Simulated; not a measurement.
# In8Ni2Yb2, a composed functional: a self-consistent calculation at fixed positions

Program: an electronic-structure code (development build), plane waves with its own PAW datasets. The cell is a known structure type with other elements put in, then strained and with its atoms displaced. It was generated, and needn't be a real material.

## Input

Lengths are in Å, energies in eV and positions fractional. Keys for the starting density, mixing and convergence are left out.

```yaml
crystal:
  lattice:
    - [4.506542, 0.088603, 0.043417]
    - [2.088323, -8.359873, 0.209642]
    - [-0.073414, 0.170696, -7.616321]
  atoms:
    - { symbol: In, position: [0.535131, 0.967445, 0.980538] }
    - { symbol: In, position: [0.467831, 0.032066, 0.477302] }
    - { symbol: Ni, position: [0.789267, 0.438836, 0.735698] }
    - { symbol: Ni, position: [0.196804, 0.560272, 0.210607] }
    - { symbol: In, position: [0.374504, 0.382737, 0.926658] }
    - { symbol: In, position: [0.746072, 0.601498, 0.4266] }
    - { symbol: In, position: [0.659913, 0.655713, 0.081869] }
    - { symbol: In, position: [0.36406, 0.352772, 0.57047] }
    - { symbol: Yb, position: [0.101027, 0.742173, 0.730507] }
    - { symbol: Yb, position: [0.901592, 0.266964, 0.231383] }
    - { symbol: In, position: [0.907918, 0.141629, 0.753149] }
    - { symbol: In, position: [0.081166, 0.857212, 0.261479] }
kpoints:
  mp_grid: { grid: [4, 2, 3], shift: [0.0, 0.0, 0.5] }
magnetization:
  spin_polarized: false
scf:
  occupations: { method: fermi_dirac }
  lower_state_search: "off"
hamiltonian:
  pseudopotentials: { kind: paw }
  xc: { exchange: { rpw86: 0.65, slater: 0.35 }, correlation: vwn5 }
basis:
  ecutwfc: 420
```

## Result

- Free energy: -84267.4486 eV per cell, -7022.2874 eV per atom (its zero depends on the PAW datasets)
- Energy extrapolated to zero smearing: -84267.3126 eV per cell
- Valence electrons: 188
- k-points at the start of the run: 14
- Spin: not polarised

Electrons near each atom are the smooth valence density's integral over a sphere (radii in Å: In 1.40, Ni 1.38, Yb 1.40). The spheres may overlap, only waves up to 11 Å⁻¹ are summed, and the values aren't ionic charges.

| Atom | Electrons |
|---|---|
| In 1 | 11.49 |
| In 2 | 11.51 |
| Ni 3 | 17.66 |
| Ni 4 | 17.70 |
| In 5 | 11.65 |
| In 6 | 11.62 |
| In 7 | 11.69 |
| In 8 | 11.66 |
| Yb 9 | 21.99 |
| Yb 10 | 21.99 |
| In 11 | 11.56 |
| In 12 | 11.56 |

Long-wave Fourier components of the smooth valence density, as its integral over the cell times exp(-iG·r), in electrons:

| h k l | d, Å | Re | Im |
|---|---|---|---|
| 0 1 0 | 8.393 | -29.6 | -0.45 |
| 0 0 1 | 7.609 | 1.58 | -0.52 |
| 0 1 -1 | 5.769 | -2.84 | 2.80 |
| 0 1 1 | 5.514 | -0.52 | 5.11 |
| 1 0 0 | 4.394 | 19.4 | 4.63 |
| 1 1 0 | 4.307 | 10.8 | 2.60 |
| 0 2 0 | 4.196 | -4.37 | 3.07 |
| 1 0 -1 | 3.818 | -0.79 | 5.26 |
| 0 0 2 | 3.805 | -43.2 | -12.6 |
| 1 1 -1 | 3.799 | 13.7 | -5.84 |
| 1 0 1 | 3.791 | -7.16 | -3.42 |
| 0 2 -1 | 3.747 | 13.4 | 4.43 |
| 1 1 1 | 3.699 | -7.71 | 7.04 |
| 0 2 1 | 3.606 | -13.8 | 3.58 |

This state isn't known to be the ground state.
